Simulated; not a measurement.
# Lu2NiO4, LDA with spin-orbit coupling: a self-consistent calculation at fixed positions

Program: an electronic-structure code (development build), plane waves with its own PAW datasets. The cell is a known structure type with other elements put in, at an estimated volume. It was generated, and needn't be a real material.

## Input

Lengths are in Å, energies in eV and positions fractional. Keys for the starting density, mixing and convergence are left out.

```yaml
crystal:
  lattice:
    - [0.0, 3.60492874, 0.0]
    - [3.60492874, 0.0, 0.0]
    - [1.80246388, 1.80246388, -5.91446651]
  atoms:
    - { symbol: Lu, position: [0.3538, 0.3538, 0.2924] }
    - { symbol: Lu, position: [0.6462, 0.6462, 0.7076] }
    - { symbol: Ni, position: [0.0, 0.0, 0.0], spin: 2, spin_axis: [0.0, 1.0, 0.0] }
    - { symbol: O, position: [0.5, 0.0, 0.0] }
    - { symbol: O, position: [0.0, 0.5, 0.0] }
    - { symbol: O, position: [0.163, 0.163, 0.674] }
    - { symbol: O, position: [0.837, 0.837, 0.326] }
kpoints:
  mp_grid: { grid: [5, 5, 3], shift: [0.0, 0.0, 0.0] }
magnetization:
  noncollinear: true
  spin_orbit: true
scf:
  occupations: { method: fermi_dirac }
hamiltonian:
  pseudopotentials: { kind: paw_fr }
  xc: lda
basis:
  ecutwfc: 420
```

## Result

- Free energy: -37020.0386 eV per cell, -5288.5769 eV per atom (its zero depends on the PAW datasets)
- Energy extrapolated to zero smearing: -37020.0044 eV per cell
- Valence electrons: 92
- k-points at the start of the run: 38
- Spin: spinor wavefunctions
- Total spin moment of the cell: about (0.0, 0.6, 0.0) μB

Electrons near each atom are the smooth valence density's integral over a sphere (radii in Å: Lu 1.40, Ni 1.38, O 0.95). The spheres may overlap, only waves up to 11 Å⁻¹ are summed, and the values aren't ionic charges. The spin moments are the program's own, under a smooth weight round each atom that overlaps its neighbours', so an atom can show some of a neighbour's spin and they needn't add up to the total.

| Atom | Electrons | Spin moment (x, y, z), μB |
|---|---|---|
| Lu 1 | 22.88 | 0.00, 0.00, 0.00 |
| Lu 2 | 22.88 | 0.00, 0.00, 0.00 |
| Ni 3 | 19.81 | 0.00, 0.50, 0.00 |
| O 4 | 5.80 | 0.00, 0.09, 0.00 |
| O 5 | 5.80 | 0.00, 0.09, 0.00 |
| O 6 | 5.65 | 0.00, 0.07, 0.00 |
| O 7 | 5.65 | 0.00, 0.07, 0.00 |

Long-wave Fourier components of the smooth valence density, as its integral over the cell times exp(-iG·r), in electrons:

| h k l | d, Å | Re | Im |
|---|---|---|---|
| 0 0 1 | 5.915 | 11.0 | 0.00 |
| 0 1 1 | 3.448 | -3.07 | 0.00 |
| 1 0 1 | 3.448 | -3.07 | 0.00 |
| 0 1 0 | 3.448 | -3.07 | 0.00 |
| 1 0 0 | 3.448 | -3.07 | 0.00 |
| 0 0 2 | 2.957 | -12.1 | 0.00 |
| 0 1 2 | 2.661 | 34.1 | 0.00 |
| 0 1 -1 | 2.661 | 34.1 | 0.00 |
| 1 0 2 | 2.661 | 34.1 | 0.00 |
| 1 0 -1 | 2.661 | 34.1 | 0.00 |
| 1 1 1 | 2.549 | 43.4 | 0.00 |
| 1 -1 0 | 2.549 | 43.4 | 0.00 |
| 1 -1 1 | 2.341 | -6.58 | 0.00 |
| 1 -1 -1 | 2.341 | -6.58 | 0.00 |

This state isn't known to be the ground state.
